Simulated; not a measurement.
# O11La4Ga4, a composed functional: a self-consistent calculation at fixed positions

Program: an electronic-structure code (development build), plane waves with its own PAW datasets. The cell is a crystal's, with a point defect. It was generated, and needn't be a real material.

## Input

Lengths are in Å, energies in eV and positions fractional. Keys for the starting density, mixing and convergence are left out.

```yaml
crystal:
  lattice:
    - [4.157565, 4.068096, -4.101021]
    - [-4.100534, 3.932239, 4.022194]
    - [3.935878, -0.010898, 3.868436]
  atoms:
    - { symbol: O, position: [0.361939, 0.143571, 0.241615] }
    - { symbol: O, position: [0.106576, 0.348, 0.702646] }
    - { symbol: O, position: [0.62371, 0.867488, 0.764703] }
    - { symbol: O, position: [0.373565, 0.122437, 0.752675] }
    - { symbol: O, position: [0.89135, 0.636222, 0.738451] }
    - { symbol: O, position: [0.103465, 0.388138, 0.220177] }
    - { symbol: O, position: [0.630747, 0.849956, 0.282803] }
    - { symbol: O, position: [0.01157, 0.994953, 0.513139] }
    - { symbol: O, position: [0.5561, 0.480609, 0.500564] }
    - { symbol: O, position: [0.759511, 0.261953, 0.974271] }
    - { symbol: O, position: [0.234274, 0.769923, 0.009785] }
    - { symbol: La, position: [0.016299, 0.026564, 0.004721] }
    - { symbol: La, position: [0.50664, 0.487674, 0.016256] }
    - { symbol: La, position: [0.762079, 0.228434, 0.428199] }
    - { symbol: La, position: [0.270725, 0.744181, 0.504838] }
    - { symbol: Ga, position: [0.241475, 0.271137, 0.495821] }
    - { symbol: Ga, position: [0.751865, 0.730457, 0.479928] }
    - { symbol: Ga, position: [0.466625, 0.020186, 0.010551] }
    - { symbol: Ga, position: [0.9958, 0.478884, 0.971885] }
kpoints:
  mp_grid: { grid: [3, 3, 3], shift: [0.5, 0.0, 0.0] }
magnetization:
  spin_polarized: false
scf:
  occupations: { method: fermi_dirac }
  lower_state_search: "off"
hamiltonian:
  pseudopotentials: { kind: paw }
  xc: { exchange: r2scan, correlation: pbe }
basis:
  ecutwfc: 500
```

## Result

- Free energy: -46488.7598 eV per cell, -2446.7768 eV per atom (its zero depends on the PAW datasets)
- Energy extrapolated to zero smearing: -46488.7493 eV per cell
- Valence electrons: 162
- k-points at the start of the run: 14
- Spin: not polarised

Electrons near each atom are the smooth valence density's integral over a sphere (radii in Å: O 0.95, La 1.40, Ga 1.40). The spheres may overlap, only waves up to 11 Å⁻¹ are summed, and the values aren't ionic charges.

| Atom | Electrons |
|---|---|
| O 1 | 5.82 |
| O 2 | 5.88 |
| O 3 | 5.63 |
| O 4 | 5.76 |
| O 5 | 5.69 |
| O 6 | 5.81 |
| O 7 | 5.76 |
| O 8 | 5.70 |
| O 9 | 5.75 |
| O 10 | 5.77 |
| O 11 | 5.71 |
| La 12 | 8.05 |
| La 13 | 8.06 |
| La 14 | 8.08 |
| La 15 | 8.00 |
| Ga 16 | 13.11 |
| Ga 17 | 13.14 |
| Ga 18 | 13.00 |
| Ga 19 | 13.08 |

Long-wave Fourier components of the smooth valence density, as its integral over the cell times exp(-iG·r), in electrons:

| h k l | d, Å | Re | Im |
|---|---|---|---|
| 1 0 0 | 6.656 | -0.36 | -4.39 |
| 0 1 0 | 6.509 | 1.60 | -8.95 |
| 1 -1 0 | 5.790 | 1.45 | 1.33 |
| 0 0 1 | 5.518 | -0.68 | 2.02 |
| 1 0 1 | 4.261 | -1.06 | 2.61 |
| 0 1 -1 | 4.236 | 6.69 | -1.57 |
| 1 0 -1 | 4.235 | 0.50 | -10.2 |
| 0 1 1 | 4.182 | -1.10 | -7.70 |
| 1 -1 1 | 4.029 | -32.7 | -6.57 |
| 1 1 0 | 3.999 | -33.1 | -8.38 |
| 1 -1 -1 | 3.961 | -42.6 | -2.76 |
| 2 -1 0 | 3.509 | -5.13 | 13.1 |
| 1 -2 0 | 3.444 | 0.08 | -6.56 |
| 2 0 0 | 3.328 | 0.53 | -4.70 |

This state isn't known to be the ground state.
